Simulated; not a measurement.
# Se2CsK2NaO8, r2SCAN: a self-consistent calculation at fixed positions

Program: an electronic-structure code (development build), plane waves with its own PAW datasets. The cell is a crystal's, with a point defect. It was generated, and needn't be a real material.

## Input

Lengths are in Å, energies in eV and positions fractional. Keys for the starting density, mixing and convergence are left out.

```yaml
crystal:
  lattice:
    - [6.076211, -0.011775, 0.061944]
    - [-3.048303, 5.117227, -0.145582]
    - [0.079208, -0.169223, 7.704667]
  atoms:
    - { symbol: Se, position: [0.322603, 0.653201, 0.277796] }
    - { symbol: Se, position: [0.657952, 0.327288, 0.72311] }
    - { symbol: Cs, position: [0.343457, 0.665158, 0.823094] }
    - { symbol: K, position: [0.679304, 0.347591, 0.176018] }
    - { symbol: K, position: [0.995432, 0.991181, 0.503961] }
    - { symbol: Na, position: [0.99372, 0.993008, 0.005373] }
    - { symbol: O, position: [0.340404, 0.666203, 0.481213] }
    - { symbol: O, position: [0.66526, 0.336853, 0.516135] }
    - { symbol: O, position: [0.187985, 0.368633, 0.189819] }
    - { symbol: O, position: [0.636408, 0.819199, 0.201052] }
    - { symbol: O, position: [0.189554, 0.817009, 0.197813] }
    - { symbol: O, position: [0.372376, 0.193667, 0.797659] }
    - { symbol: O, position: [0.814169, 0.629519, 0.799252] }
    - { symbol: O, position: [0.810503, 0.176572, 0.808559] }
kpoints:
  mp_grid: { grid: [4, 4, 3], shift: [0.0, 0.5, 0.0] }
magnetization:
  spin_polarized: false
scf:
  occupations: { method: fermi_dirac, width: 0.0734 }
  lower_state_search: "off"
hamiltonian:
  pseudopotentials: { kind: paw }
  xc: r2scan
basis:
  ecutwfc: 500
```

## Result

- Free energy: -25763.9488 eV per cell, -1840.2821 eV per atom (its zero depends on the PAW datasets)
- Energy extrapolated to zero smearing: -25763.9488 eV per cell
- Valence electrons: 116
- k-points at the start of the run: 24
- Spin: not polarised

Electrons near each atom are the smooth valence density's integral over a sphere (radii in Å: Se 1.40, Cs 1.40, K 1.40, Na 1.40, O 0.95). The spheres may overlap, only waves up to 11 Å⁻¹ are summed, and the values aren't ionic charges.

| Atom | Electrons |
|---|---|
| Se 1 | 18.44 |
| Se 2 | 18.47 |
| Cs 3 | 6.76 |
| K 4 | 7.82 |
| K 5 | 7.80 |
| Na 6 | 8.27 |
| O 7 | 5.90 |
| O 8 | 5.85 |
| O 9 | 5.91 |
| O 10 | 5.72 |
| O 11 | 5.75 |
| O 12 | 5.88 |
| O 13 | 5.85 |
| O 14 | 5.71 |

Long-wave Fourier components of the smooth valence density, as its integral over the cell times exp(-iG·r), in electrons:

| h k l | d, Å | Re | Im |
|---|---|---|---|
| 0 0 1 | 7.698 | 2.09 | -0.57 |
| 1 -1 0 | 5.229 | -7.73 | -0.71 |
| 1 0 0 | 5.214 | -9.63 | 1.43 |
| 0 1 0 | 5.108 | -10.3 | -0.71 |
| 1 -1 1 | 4.409 | 30.5 | 1.17 |
| 0 1 -1 | 4.346 | -18.4 | -2.61 |
| 1 0 -1 | 4.327 | 31.1 | 2.36 |
| 1 0 1 | 4.307 | -17.7 | -0.60 |
| 1 -1 -1 | 4.247 | -18.5 | -0.89 |
| 0 1 1 | 4.172 | 30.4 | 1.01 |
| 0 0 2 | 3.849 | -29.8 | -2.07 |
| 1 -1 2 | 3.161 | 10.3 | 1.03 |
| 0 1 -2 | 3.142 | 27.2 | 1.53 |
| 1 0 -2 | 3.104 | 12.3 | -0.08 |

This state isn't known to be the ground state.
